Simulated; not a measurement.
# Te2W, PBE: a self-consistent calculation at fixed positions

Program: an electronic-structure code (development build), plane waves with its own PAW datasets. The cell is a known structure type with other elements put in, then strained and with its atoms displaced. It was generated, and needn't be a real material.

## Input

Lengths are in Å, energies in eV and positions fractional. Keys for the starting density, mixing and convergence are left out.

```yaml
crystal:
  lattice:
    - [0.022756, 3.860714, 0.012771]
    - [3.894202, 0.022756, -0.076762]
    - [2.053182, 1.925979, -4.82417]
  atoms:
    - { symbol: Te, position: [0.304348, 0.28511, 0.369179] }
    - { symbol: Te, position: [0.700333, 0.679266, 0.623466] }
    - { symbol: W, position: [0.996278, 0.025869, 0.035418] }
kpoints:
  mp_grid: { grid: [5, 5, 4], shift: [0.0, 0.0, 0.5] }
magnetization:
  spin_polarized: false
scf:
  occupations: { method: fermi_dirac }
  lower_state_search: "off"
hamiltonian:
  pseudopotentials: { kind: paw }
  xc: pbe
basis:
  ecutwfc: 420
```

## Result

- Free energy: -24340.6964 eV per cell, -8113.5655 eV per atom (its zero depends on the PAW datasets)
- Energy extrapolated to zero smearing: -24340.6276 eV per cell
- Valence electrons: 46
- k-points at the start of the run: 50
- Spin: not polarised

Electrons near each atom are the smooth valence density's integral over a sphere (radii in Å: Te 1.40, W 1.40). The spheres may overlap, only waves up to 11 Å⁻¹ are summed, and the values aren't ionic charges.

| Atom | Electrons |
|---|---|
| Te 1 | 14.10 |
| Te 2 | 14.15 |
| W 3 | 12.01 |

Long-wave Fourier components of the smooth valence density, as its integral over the cell times exp(-iG·r), in electrons:

| h k l | d, Å | Re | Im |
|---|---|---|---|
| 0 0 1 | 4.789 | -7.18 | -2.76 |
| 0 1 1 | 3.656 | -1.53 | -4.70 |
| 1 0 0 | 3.589 | 1.78 | 0.34 |
| 1 0 1 | 3.572 | -1.25 | -1.85 |
| 0 1 0 | 3.557 | 1.57 | -2.16 |
| 1 1 1 | 2.757 | 23.1 | -0.32 |
| 1 -1 0 | 2.724 | 23.3 | -0.94 |
| 0 1 2 | 2.518 | 19.5 | -1.02 |
| 1 0 -1 | 2.469 | 19.4 | 0.89 |
| 1 0 2 | 2.452 | 19.7 | -1.88 |
| 0 1 -1 | 2.422 | 19.1 | 1.56 |
| 1 1 2 | 2.414 | -4.36 | -4.30 |
| 1 -1 -1 | 2.402 | -5.52 | 3.76 |
| 0 0 2 | 2.395 | 4.30 | -2.39 |

This state isn't known to be the ground state.
